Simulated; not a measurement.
# Ba2Hg, PBE: a self-consistent calculation at fixed positions

Program: an electronic-structure code (development build), plane waves with its own PAW datasets. The cell matches entry 1542139 of the Crystallography Open Database, at 1.019 times its volume per atom.

## Input

Lengths are in Å, energies in eV and positions fractional. Keys for the starting density, mixing and convergence are left out.

```yaml
crystal:
  lattice:
    - [0.0, 4.226809, 0.0]
    - [4.226809, 0.0, 0.0]
    - [2.113404, 2.113404, -7.643479]
  atoms:
    - { symbol: Ba, position: [0.37, 0.37, 0.26] }
    - { symbol: Ba, position: [0.63, 0.63, 0.74] }
    - { symbol: Hg, position: [0.0, 0.0, 0.0] }
kpoints:
  mp_grid: { grid: [5, 5, 3], shift: [0.0, 0.0, 0.5] }
magnetization:
  spin_polarized: false
scf:
  occupations: { method: fermi_dirac, width: 0.0339 }
  lower_state_search: "off"
hamiltonian:
  pseudopotentials: { kind: paw }
  xc: pbe
basis:
  ecutwfc: 420
```

## Result

- Free energy: -25713.7007 eV per cell, -8571.2336 eV per atom (its zero depends on the PAW datasets)
- Energy extrapolated to zero smearing: -25713.6922 eV per cell
- Valence electrons: 40
- k-points at the start of the run: 24
- Spin: not polarised

Electrons near each atom are the smooth valence density's integral over a sphere (radii in Å: Ba 1.40, Hg 1.40). The spheres may overlap, only waves up to 11 Å⁻¹ are summed, and the values aren't ionic charges.

| Atom | Electrons |
|---|---|
| Ba 1 | 7.34 |
| Ba 2 | 7.34 |
| Hg 3 | 18.58 |

Long-wave Fourier components of the smooth valence density, as its integral over the cell times exp(-iG·r), in electrons:

| h k l | d, Å | Re | Im |
|---|---|---|---|
| 0 0 1 | 7.644 | 17.5 | 0.00 |
| 0 1 0 | 4.074 | 8.19 | 0.00 |
| 0 1 1 | 4.074 | 8.19 | 0.00 |
| 1 0 0 | 4.074 | 8.19 | 0.00 |
| 1 0 1 | 4.074 | 8.19 | 0.00 |
| 0 0 2 | 3.822 | 5.17 | 0.00 |
| 0 1 2 | 3.253 | 19.2 | 0.00 |
| 1 0 2 | 3.253 | 19.2 | 0.00 |
| 0 1 -1 | 3.253 | 19.2 | 0.00 |
| 1 0 -1 | 3.253 | 19.2 | 0.00 |
| 1 1 1 | 2.989 | 19.2 | 0.00 |
| 1 -1 0 | 2.989 | 19.2 | 0.00 |
| 1 1 0 | 2.784 | 11.2 | 0.00 |
| 1 1 2 | 2.784 | 11.2 | 0.00 |

This state isn't known to be the ground state.
